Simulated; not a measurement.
# Mo2S4, r2SCAN: a self-consistent calculation at fixed positions

Program: an electronic-structure code (development build), plane waves with its own PAW datasets. The cell is a known structure type with other elements put in, then strained and with its atoms displaced. It was generated, and needn't be a real material.

## Input

Lengths are in Å, energies in eV and positions fractional. Keys for the starting density, mixing and convergence are left out.

```yaml
crystal:
  lattice:
    - [3.117585, 0.021277, 0.001665]
    - [-1.540366, 2.659756, -0.00524]
    - [0.006573, -0.0201, 12.279016]
  atoms:
    - { symbol: Mo, position: [0.33399, 0.670758, 0.242858] }
    - { symbol: Mo, position: [0.698462, 0.354333, 0.755052] }
    - { symbol: S, position: [0.351857, 0.664365, 0.620921] }
    - { symbol: S, position: [0.657044, 0.329739, 0.116528] }
    - { symbol: S, position: [0.363562, 0.665288, 0.882239] }
    - { symbol: S, position: [0.671779, 0.366549, 0.374639] }
kpoints:
  mp_grid: { grid: [7, 7, 2], shift: [0.0, 0.0, 0.0] }
magnetization:
  spin_polarized: false
scf:
  occupations: { method: fermi_dirac }
  lower_state_search: "off"
hamiltonian:
  pseudopotentials: { kind: paw }
  xc: r2scan
basis:
  ecutwfc: 500
```

## Result

- Free energy: -13563.9682 eV per cell, -2260.6614 eV per atom (its zero depends on the PAW datasets)
- Energy extrapolated to zero smearing: -13563.9679 eV per cell
- Valence electrons: 52
- k-points at the start of the run: 50
- Spin: not polarised

Electrons near each atom are the smooth valence density's integral over a sphere (radii in Å: Mo 1.40, S 1.32). The spheres may overlap, only waves up to 11 Å⁻¹ are summed, and the values aren't ionic charges.

| Atom | Electrons |
|---|---|
| Mo 1 | 13.03 |
| Mo 2 | 12.98 |
| S 3 | 5.46 |
| S 4 | 5.58 |
| S 5 | 5.57 |
| S 6 | 5.49 |

Long-wave Fourier components of the smooth valence density, as its integral over the cell times exp(-iG·r), in electrons:

| h k l | d, Å | Re | Im |
|---|---|---|---|
| 0 0 1 | 12.279 | 1.32 | -0.07 |
| 0 0 2 | 6.139 | -22.5 | -0.30 |
| 0 0 3 | 4.093 | -1.62 | 0.12 |
| 0 0 4 | 3.070 | 4.90 | 0.03 |
| 1 0 0 | 2.708 | -10.6 | 0.92 |
| 1 -1 0 | 2.676 | -10.5 | 0.27 |
| 0 1 0 | 2.670 | -11.9 | 0.79 |
| 1 0 -1 | 2.645 | 6.95 | -0.94 |
| 1 0 1 | 2.644 | -7.93 | 0.92 |
| 1 -1 1 | 2.616 | 5.56 | 0.05 |
| 1 -1 -1 | 2.614 | -6.38 | 0.26 |
| 0 1 -1 | 2.611 | -6.44 | 0.53 |
| 0 1 1 | 2.607 | 6.30 | -0.79 |
| 1 0 -2 | 2.479 | 5.74 | -0.75 |

This state isn't known to be the ground state.
